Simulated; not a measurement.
# Ba4Sn2Ga2N2, BLYP: a self-consistent calculation at fixed positions

Program: an electronic-structure code (development build), plane waves with its own PAW datasets. The cell is a known structure type with other elements put in, then strained and with its atoms displaced. It was generated, and needn't be a real material.

## Input

Lengths are in Å, energies in eV and positions fractional. Keys for the starting density, mixing and convergence are left out.

```yaml
crystal:
  lattice:
    - [7.323978, -0.04727, 0.054364]
    - [-0.027453, 4.26726, 0.035308]
    - [-2.97741, 0.093559, 9.077058]
  atoms:
    - { symbol: Ba, position: [0.800276, 0.265464, 0.035753] }
    - { symbol: Ba, position: [0.198602, 0.764693, 0.955712] }
    - { symbol: Ba, position: [0.822735, 0.252613, 0.614946] }
    - { symbol: Ba, position: [0.185064, 0.745801, 0.391906] }
    - { symbol: Sn, position: [0.339468, 0.241917, 0.699781] }
    - { symbol: Sn, position: [0.659575, 0.741703, 0.298676] }
    - { symbol: Ga, position: [0.463896, 0.228977, 0.246186] }
    - { symbol: Ga, position: [0.539237, 0.751438, 0.747977] }
    - { symbol: "N", position: [0.186493, 0.257344, 0.176631] }
    - { symbol: "N", position: [0.82706, 0.749482, 0.828711] }
kpoints:
  mp_grid: { grid: [3, 4, 2], shift: [0.5, 0.5, 0.5] }
magnetization:
  spin_polarized: false
scf:
  occupations: { method: fermi_dirac }
  lower_state_search: "off"
hamiltonian:
  pseudopotentials: { kind: paw }
  xc: blyp
basis:
  ecutwfc: 420
```

## Result

- Free energy: -44316.8539 eV per cell, -4431.6854 eV per atom (its zero depends on the PAW datasets)
- Energy extrapolated to zero smearing: -44316.8406 eV per cell
- Valence electrons: 104
- k-points at the start of the run: 12
- Spin: not polarised

Electrons near each atom are the smooth valence density's integral over a sphere (radii in Å: Ba 1.40, Sn 1.40, Ga 1.40, N 1.02). The spheres may overlap, only waves up to 11 Å⁻¹ are summed, and the values aren't ionic charges.

| Atom | Electrons |
|---|---|
| Ba 1 | 7.40 |
| Ba 2 | 7.41 |
| Ba 3 | 7.38 |
| Ba 4 | 7.38 |
| Sn 5 | 12.52 |
| Sn 6 | 12.51 |
| Ga 7 | 12.39 |
| Ga 8 | 12.29 |
| N 9 | 4.69 |
| N 10 | 4.68 |

Long-wave Fourier components of the smooth valence density, as its integral over the cell times exp(-iG·r), in electrons:

| h k l | d, Å | Re | Im |
|---|---|---|---|
| 0 0 1 | 9.098 | 0.19 | 0.60 |
| 1 0 0 | 6.976 | -21.1 | -0.13 |
| 1 0 -1 | 6.589 | 4.30 | -0.41 |
| 1 0 1 | 4.867 | 6.45 | 1.17 |
| 0 0 2 | 4.549 | -32.1 | -0.32 |
| 1 0 -2 | 4.486 | 33.7 | -1.23 |
| 0 1 0 | 4.267 | 1.02 | 0.11 |
| 0 1 1 | 3.888 | -4.70 | -0.21 |
| 0 1 -1 | 3.839 | 4.91 | -0.50 |
| 1 -1 0 | 3.651 | 9.37 | -1.80 |
| 2 0 -1 | 3.649 | 14.0 | 0.05 |
| 1 1 0 | 3.628 | -12.4 | -1.68 |
| 1 -1 -1 | 3.612 | 4.58 | -1.72 |
| 1 1 -1 | 3.551 | -4.61 | -0.95 |

This state isn't known to be the ground state.
